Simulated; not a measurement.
# Ir2F6W2Mg2, a composed functional +U: a self-consistent calculation at fixed positions

Program: an electronic-structure code (development build), plane waves with its own PAW datasets. The cell is a stack of two films. It was generated, and needn't be a real material.

## Input

Lengths are in Å, energies in eV and positions fractional. Keys for the starting density, mixing and convergence are left out.

```yaml
crystal:
  lattice:
    - [6.818785, -0.120724, -0.110983]
    - [-0.090451, 5.328312, 0.039188]
    - [-0.107833, 0.050821, 6.78443]
  atoms:
    - { symbol: Ir, position: [0.632975, 0.66968, 0.203848], spin: 1.0 }
    - { symbol: Ir, position: [0.158487, 0.683498, 0.193552], spin: 1.0 }
    - { symbol: F, position: [0.565863, 0.997523, 0.107499] }
    - { symbol: F, position: [0.381081, 0.555574, 0.145242] }
    - { symbol: F, position: [0.268633, 0.076205, 0.318049] }
    - { symbol: F, position: [0.694832, 0.325131, 0.2987] }
    - { symbol: F, position: [0.869827, 0.88347, 0.181721] }
    - { symbol: F, position: [0.054915, 0.380948, 0.025698] }
    - { symbol: W, position: [0.409077, 0.588713, 0.819887], spin: 1.0 }
    - { symbol: W, position: [0.159313, 0.254485, 0.549282], spin: 1.0 }
    - { symbol: Mg, position: [0.639175, 0.057986, 0.531065] }
    - { symbol: Mg, position: [0.860389, 0.780201, 0.82287] }
kpoints:
  mp_grid: { grid: [3, 4, 3], shift: [0.5, 0.5, 0.5] }
magnetization:
  spin_polarized: true
scf:
  occupations: { method: fermi_dirac, width: 0.03 }
hamiltonian:
  pseudopotentials: { kind: paw }
  xc: { exchange: { b88: 0.75, rpw86: 0.25 }, correlation: vwn5 }
  hubbard:
    projectors: all-electron-ortho-atomic
    sites: [{ species: W, l: d, u: 3.94, j: 0.95 }]
basis:
  ecutwfc: 420
```

## Result

- Free energy: -53971.7934 eV per cell, -4497.6494 eV per atom (its zero depends on the PAW datasets)
- Energy extrapolated to zero smearing: -53971.7851 eV per cell
- Valence electrons: 124
- k-points at the start of the run: 18
- Spin: collinear
- Total spin moment of the cell: about 1.8 μB

Electrons near each atom are the smooth valence density's integral over a sphere (radii in Å: Ir 1.40, F 0.96, W 1.40, Mg 1.40). The spheres may overlap, only waves up to 11 Å⁻¹ are summed, and the values aren't ionic charges. The spin moments are the program's own, from other spheres that don't overlap.

| Atom | Electrons | Spin moment, μB |
|---|---|---|
| Ir 1 | 16.52 | 0.26 |
| Ir 2 | 16.26 | 0.12 |
| F 3 | 6.74 | 0.04 |
| F 4 | 7.07 | 0.06 |
| F 5 | 6.71 | 0.01 |
| F 6 | 6.74 | 0.03 |
| F 7 | 6.75 | 0.02 |
| F 8 | 6.65 | 0.00 |
| W 9 | 12.05 | 0.44 |
| W 10 | 12.01 | 0.03 |
| Mg 11 | 8.70 | -0.01 |
| Mg 12 | 8.64 | 0.00 |

Long-wave Fourier components of the smooth valence density, as its integral over the cell times exp(-iG·r), in electrons:

| h k l | d, Å | Re | Im |
|---|---|---|---|
| 1 0 0 | 6.813 | -8.83 | -3.89 |
| 0 0 1 | 6.781 | 12.3 | -33.2 |
| 0 1 0 | 5.325 | -9.27 | 18.6 |
| 1 0 -1 | 4.885 | -2.36 | -2.61 |
| 1 0 1 | 4.732 | 1.75 | 5.70 |
| 1 -1 0 | 4.268 | 10.6 | 19.3 |
| 0 1 1 | 4.217 | -5.92 | 27.2 |
| 0 1 -1 | 4.160 | -25.8 | 25.4 |
| 1 1 0 | 4.128 | -6.47 | 9.97 |
| 1 -1 -1 | 3.664 | 8.43 | -1.48 |
| 1 -1 1 | 3.562 | -6.71 | 16.2 |
| 1 1 -1 | 3.539 | 9.10 | 9.40 |
| 1 1 1 | 3.513 | 1.48 | 1.33 |
| 2 0 0 | 3.407 | -10.1 | -20.2 |

This state isn't known to be the ground state.
